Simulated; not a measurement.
# FeO3La, HSE06: a self-consistent calculation at fixed positions

Program: an electronic-structure code (development build), plane waves with its own PAW datasets. The cell is strained, with displaced atoms. It was generated, and needn't be a real material.

## Input

Lengths are in Å, energies in eV and positions fractional. Keys for the starting density, mixing and convergence are left out.

```yaml
crystal:
  lattice:
    - [3.776777, 0.11922, -0.07192]
    - [0.11922, 4.043666, 0.089704]
    - [-0.07192, 0.089704, 3.942843]
  atoms:
    - { symbol: Fe, position: [0.521642, 0.497251, 0.504862], spin: 4.0 }
    - { symbol: O, position: [0.482354, 0.478864, 0.949102] }
    - { symbol: O, position: [0.95432, 0.474591, 0.509223] }
    - { symbol: O, position: [0.506684, 0.021808, 0.390409] }
    - { symbol: La, position: [0.082879, 0.974699, 0.00443] }
kpoints:
  mp_grid: { grid: [5, 5, 5], shift: [0, 0, 0] }
magnetization:
  spin_polarized: true
scf:
  occupations: { method: fermi_dirac, width: 0.0619 }
hamiltonian:
  pseudopotentials: { kind: paw }
  xc: hse06
basis:
  ecutwfc: 420
```

## Result

- Free energy: -12438.7688 eV per cell, -2487.7538 eV per atom (its zero depends on the PAW datasets)
- Energy extrapolated to zero smearing: -12438.7688 eV per cell
- Valence electrons: 45
- k-points at the start of the run: 63
- Spin: collinear
- Total spin moment of the cell: about 5.0 μB

Electrons near each atom are the smooth valence density's integral over a sphere (radii in Å: Fe 1.40, O 0.95, La 1.40). The spheres may overlap, only waves up to 11 Å⁻¹ are summed, and the values aren't ionic charges. The spin moments are the program's own, from other spheres that don't overlap.

| Atom | Electrons | Spin moment, μB |
|---|---|---|
| Fe 1 | 17.07 | 3.52 |
| O 2 | 5.82 | 0.22 |
| O 3 | 5.89 | 0.26 |
| O 4 | 5.78 | 0.18 |
| La 5 | 8.19 | 0.01 |

Long-wave Fourier components of the smooth valence density, as its integral over the cell times exp(-iG·r), in electrons:

| h k l | d, Å | Re | Im |
|---|---|---|---|
| 0 1 0 | 4.035 | -12.1 | -1.53 |
| 0 0 1 | 3.938 | -11.1 | -1.16 |
| 1 0 0 | 3.769 | -12.8 | 0.03 |
| 0 1 1 | 2.886 | 11.3 | -3.54 |
| 1 1 0 | 2.844 | 10.1 | -2.67 |
| 1 0 -1 | 2.778 | 8.60 | -6.27 |
| 0 1 -1 | 2.754 | 11.1 | 6.09 |
| 1 -1 0 | 2.673 | 8.68 | -4.65 |
| 1 0 1 | 2.671 | 8.50 | -3.61 |
| 1 1 1 | 2.309 | 2.47 | 5.75 |
| 1 1 -1 | 2.302 | 2.01 | -1.22 |
| 1 -1 -1 | 2.274 | 2.43 | -2.76 |
| 1 -1 1 | 2.153 | 1.58 | 4.10 |
| 0 2 0 | 2.017 | 18.8 | 1.68 |

This state isn't known to be the ground state. A hybrid can settle in a wrong state on a partly filled d or f shell, so these values are doubtful.
